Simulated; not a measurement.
# F12FeSnPbZn, a composed functional +U: a self-consistent calculation at fixed positions

Program: an electronic-structure code (development build), plane waves with its own PAW datasets. The cell is a stack of two films. It was generated, and needn't be a real material.

## Input

Lengths are in Å, energies in eV and positions fractional. Keys for the starting density, mixing and convergence are left out.

```yaml
crystal:
  lattice:
    - [5.323705, 0.071363, -0.077481]
    - [-2.445851, 4.773057, 0.070245]
    - [-0.130494, 0.063904, 9.285961]
  atoms:
    - { symbol: F, position: [0.551345, 0.015626, 0.34083] }
    - { symbol: F, position: [0.605568, 0.551605, 0.412915] }
    - { symbol: F, position: [0.451098, 0.577277, 0.140494] }
    - { symbol: F, position: [0.055709, 0.181424, 0.349862] }
    - { symbol: F, position: [0.010503, 0.657965, 0.248725] }
    - { symbol: F, position: [0.900973, 0.018856, 0.062185] }
    - { symbol: Fe, position: [0.652633, 0.29676, 0.085282] }
    - { symbol: Sn, position: [0.281371, 0.590779, 0.356361] }
    - { symbol: Pb, position: [0.291255, 0.69748, 0.661191] }
    - { symbol: F, position: [0.33959, 0.018878, 0.561044] }
    - { symbol: F, position: [0.188936, 0.874092, 0.871203] }
    - { symbol: F, position: [0.774446, 0.95478, 0.737534] }
    - { symbol: F, position: [0.325262, 0.407114, 0.792814] }
    - { symbol: F, position: [0.773618, 0.253141, 0.952038] }
    - { symbol: F, position: [0.87449, 0.485276, 0.618819] }
    - { symbol: Zn, position: [0.992505, 0.094729, 0.906237] }
kpoints:
  mp_grid: { grid: [4, 4, 2], shift: [0.5, 0.0, 0.0] }
magnetization:
  spin_polarized: true
scf:
  occupations: { method: fermi_dirac, width: 0.057 }
hamiltonian:
  pseudopotentials: { kind: paw }
  xc: { exchange: { pbe: 0.16, b88: 0.84 }, correlation: pbe }
  hubbard:
    projectors: all-electron-ortho-atomic
    sites: [{ species: Fe, l: d, u_eff: 4.46 }]
basis:
  ecutwfc: 420
```

## Result

- Free energy: -35499.5726 eV per cell, -2218.7233 eV per atom (its zero depends on the PAW datasets)
- Energy extrapolated to zero smearing: -35499.5504 eV per cell
- Valence electrons: 140
- k-points at the start of the run: 16
- Spin: collinear
- Total spin moment of the cell: about 3.8 μB

Electrons near each atom are the smooth valence density's integral over a sphere (radii in Å: F 0.96, Fe 1.40, Sn 1.40, Pb 1.40, Zn 1.40). The spheres may overlap, only waves up to 11 Å⁻¹ are summed, and the values aren't ionic charges. The spin moments are the program's own, from other spheres that don't overlap.

| Atom | Electrons | Spin moment, μB |
|---|---|---|
| F 1 | 6.64 | 0.00 |
| F 2 | 6.69 | 0.01 |
| F 3 | 6.66 | 0.00 |
| F 4 | 6.65 | 0.00 |
| F 5 | 6.72 | 0.01 |
| F 6 | 6.93 | -0.04 |
| Fe 7 | 16.69 | 2.63 |
| Sn 8 | 12.74 | 0.00 |
| Pb 9 | 12.33 | 0.01 |
| F 10 | 6.72 | 0.02 |
| F 11 | 6.68 | -0.01 |
| F 12 | 6.68 | -0.01 |
| F 13 | 6.69 | 0.01 |
| F 14 | 7.18 | 0.10 |
| F 15 | 6.64 | 0.01 |
| Zn 16 | 13.76 | -0.07 |

Eigenvalues of the Hubbard occupation matrices (spin up; spin down):

- Fe 7 3d: 0.94 0.98 0.99 1.00 1.00; 0.01 0.08 0.10 0.15 1.00

Long-wave Fourier components of the smooth valence density, as its integral over the cell times exp(-iG·r), in electrons:

| h k l | d, Å | Re | Im |
|---|---|---|---|
| 0 0 1 | 9.282 | 6.04 | -2.83 |
| 0 1 0 | 4.805 | -2.34 | -4.66 |
| 1 0 0 | 4.770 | 0.51 | -3.34 |
| 0 0 2 | 4.641 | -3.29 | 6.66 |
| 1 -1 0 | 4.539 | -10.8 | 12.3 |
| 0 1 1 | 4.293 | 9.65 | -9.31 |
| 1 0 -1 | 4.276 | 3.32 | 11.3 |
| 0 1 -1 | 4.242 | 15.2 | -36.3 |
| 1 0 1 | 4.210 | 17.7 | 30.7 |
| 1 -1 -1 | 4.130 | 9.83 | -3.51 |
| 1 -1 1 | 4.027 | 6.54 | -0.47 |
| 0 1 2 | 3.363 | 11.7 | -8.14 |
| 1 0 -2 | 3.359 | -14.8 | 3.82 |
| 0 1 -2 | 3.314 | 5.44 | -30.2 |

This state isn't known to be the ground state.
